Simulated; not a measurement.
# Sm4O8Co2Ge2, a composed functional: a self-consistent calculation at fixed positions

Program: an electronic-structure code (development build), plane waves with its own PAW datasets. The cell is a known structure type with other elements put in, then strained and with its atoms displaced. It was generated, and needn't be a real material.

## Input

Lengths are in Å, energies in eV and positions fractional. Keys for the starting density, mixing and convergence are left out.

```yaml
crystal:
  lattice:
    - [5.709996, 0.003093, 0.025746]
    - [0.003073, 7.730963, 0.022091]
    - [0.02709, 0.017257, 5.987226]
  atoms:
    - { symbol: Sm, position: [0.473313, 0.250604, 0.312128] }
    - { symbol: Sm, position: [0.013004, 0.766288, 0.652465] }
    - { symbol: O, position: [0.909284, 0.221821, 0.367079] }
    - { symbol: O, position: [0.427063, 0.715036, 0.611887] }
    - { symbol: O, position: [0.431295, 0.564393, 0.158966] }
    - { symbol: O, position: [0.936045, 0.024154, 0.874034] }
    - { symbol: O, position: [0.378179, 0.974417, 0.21168] }
    - { symbol: O, position: [0.862514, 0.421089, 0.803827] }
    - { symbol: Sm, position: [0.982392, 0.484309, 0.184966] }
    - { symbol: Sm, position: [0.469612, 0.988587, 0.822706] }
    - { symbol: Co, position: [0.983788, 0.021101, 0.194839] }
    - { symbol: Co, position: [0.487865, 0.505539, 0.802263] }
    - { symbol: O, position: [0.863414, 0.790163, 0.283118] }
    - { symbol: O, position: [0.331499, 0.283555, 0.715187] }
    - { symbol: Ge, position: [0.016214, 0.231438, 0.679379] }
    - { symbol: Ge, position: [0.517554, 0.767782, 0.326362] }
kpoints:
  mp_grid: { grid: [3, 3, 3], shift: [0.0, 0.0, 0.5] }
magnetization:
  spin_polarized: false
scf:
  occupations: { method: fermi_dirac }
  lower_state_search: standard
hamiltonian:
  pseudopotentials: { kind: paw }
  xc: { exchange: r2scan, correlation: pbe }
basis:
  ecutwfc: 500
```

## Result

- Free energy: -56427.4756 eV per cell, -3526.7172 eV per atom (its zero depends on the PAW datasets)
- Energy extrapolated to zero smearing: -56427.1459 eV per cell
- Valence electrons: 174
- k-points at the start of the run: 14
- Spin: not polarised

Electrons near each atom are the smooth valence density's integral over a sphere (radii in Å: Sm 1.40, O 0.95, Co 1.39, Ge 1.40). The spheres may overlap, only waves up to 11 Å⁻¹ are summed, and the values aren't ionic charges.

| Atom | Electrons |
|---|---|
| Sm 1 | 13.74 |
| Sm 2 | 13.76 |
| O 3 | 5.72 |
| O 4 | 5.75 |
| O 5 | 5.63 |
| O 6 | 5.66 |
| O 7 | 5.71 |
| O 8 | 5.66 |
| Sm 9 | 13.74 |
| Sm 10 | 13.74 |
| Co 11 | 16.85 |
| Co 12 | 16.46 |
| O 13 | 5.69 |
| O 14 | 5.71 |
| Ge 15 | 13.63 |
| Ge 16 | 13.67 |

Long-wave Fourier components of the smooth valence density, as its integral over the cell times exp(-iG·r), in electrons:

| h k l | d, Å | Re | Im |
|---|---|---|---|
| 0 1 0 | 7.731 | 5.29 | -2.60 |
| 0 0 1 | 5.987 | -2.45 | -2.81 |
| 1 0 0 | 5.710 | 0.61 | -3.68 |
| 0 1 1 | 4.747 | 3.96 | -14.5 |
| 0 1 -1 | 4.720 | -4.37 | 7.06 |
| 1 1 0 | 4.595 | 10.7 | -13.0 |
| 1 -1 0 | 4.591 | 15.6 | 10.7 |
| 1 0 1 | 4.151 | 7.39 | -4.17 |
| 1 0 -1 | 4.113 | -8.51 | 7.38 |
| 0 2 0 | 3.865 | 4.18 | 2.36 |
| 1 1 1 | 3.664 | 4.64 | 5.40 |
| 1 -1 1 | 3.650 | 2.38 | 0.16 |
| 1 -1 -1 | 3.636 | -0.41 | -3.82 |
| 1 1 -1 | 3.627 | 1.40 | -5.65 |

This state isn't known to be the ground state.
